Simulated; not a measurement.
# Si2TbRh2, r2SCAN: a self-consistent calculation at fixed positions

Program: an electronic-structure code (development build), plane waves with its own PAW datasets. The cell is strained, with displaced atoms. It was generated, and needn't be a real material.

## Input

Lengths are in Å, energies in eV and positions fractional. Keys for the starting density, mixing and convergence are left out.

```yaml
crystal:
  lattice:
    - [0.000615, 3.931598, -0.013769]
    - [3.946094, 0.000615, -0.002846]
    - [1.97687, 1.983117, -4.856877]
  atoms:
    - { symbol: Si, position: [0.475119, 0.346372, 0.190733] }
    - { symbol: Si, position: [0.623852, 0.594193, 0.724335] }
    - { symbol: Tb, position: [0.082477, 0.001962, 0.971898] }
    - { symbol: Rh, position: [0.785007, 0.206628, 0.518265] }
    - { symbol: Rh, position: [0.182798, 0.673512, 0.570048] }
kpoints:
  mp_grid: { grid: [5, 5, 4], shift: [0.5, 0.5, 0.5] }
magnetization:
  spin_polarized: false
scf:
  occupations: { method: fermi_dirac }
  lower_state_search: standard
hamiltonian:
  pseudopotentials: { kind: paw }
  xc: r2scan
basis:
  ecutwfc: 500
```

## Result

- Free energy: -24062.5125 eV per cell, -4812.5025 eV per atom (its zero depends on the PAW datasets)
- Energy extrapolated to zero smearing: -24062.4487 eV per cell
- Valence electrons: 61
- k-points at the start of the run: 50
- Spin: not polarised

Electrons near each atom are the smooth valence density's integral over a sphere (radii in Å: Si 1.40, Tb 1.40, Rh 1.40). The spheres may overlap, only waves up to 11 Å⁻¹ are summed, and the values aren't ionic charges.

| Atom | Electrons |
|---|---|
| Si 1 | 3.62 |
| Si 2 | 5.25 |
| Tb 3 | 17.02 |
| Rh 4 | 16.85 |
| Rh 5 | 16.99 |

Long-wave Fourier components of the smooth valence density, as its integral over the cell times exp(-iG·r), in electrons:

| h k l | d, Å | Re | Im |
|---|---|---|---|
| 0 0 1 | 4.848 | -11.2 | 10.5 |
| 0 1 1 | 3.657 | 9.25 | 0.80 |
| 0 1 0 | 3.653 | 8.44 | -1.59 |
| 1 0 1 | 3.652 | 6.79 | -3.73 |
| 1 0 0 | 3.635 | 16.3 | -4.84 |
| 1 1 1 | 2.786 | -7.18 | -7.41 |
| 1 -1 0 | 2.785 | -7.96 | -0.75 |
| 1 0 2 | 2.505 | 10.5 | -1.45 |
| 0 1 2 | 2.502 | 13.7 | 2.93 |
| 0 1 -1 | 2.499 | 14.1 | 1.00 |
| 1 0 -1 | 2.488 | 0.13 | -9.60 |
| 0 0 2 | 2.424 | 22.0 | -5.89 |
| 1 1 2 | 2.422 | 26.5 | -3.00 |
| 1 -1 1 | 2.419 | 23.6 | -12.1 |

This state isn't known to be the ground state.
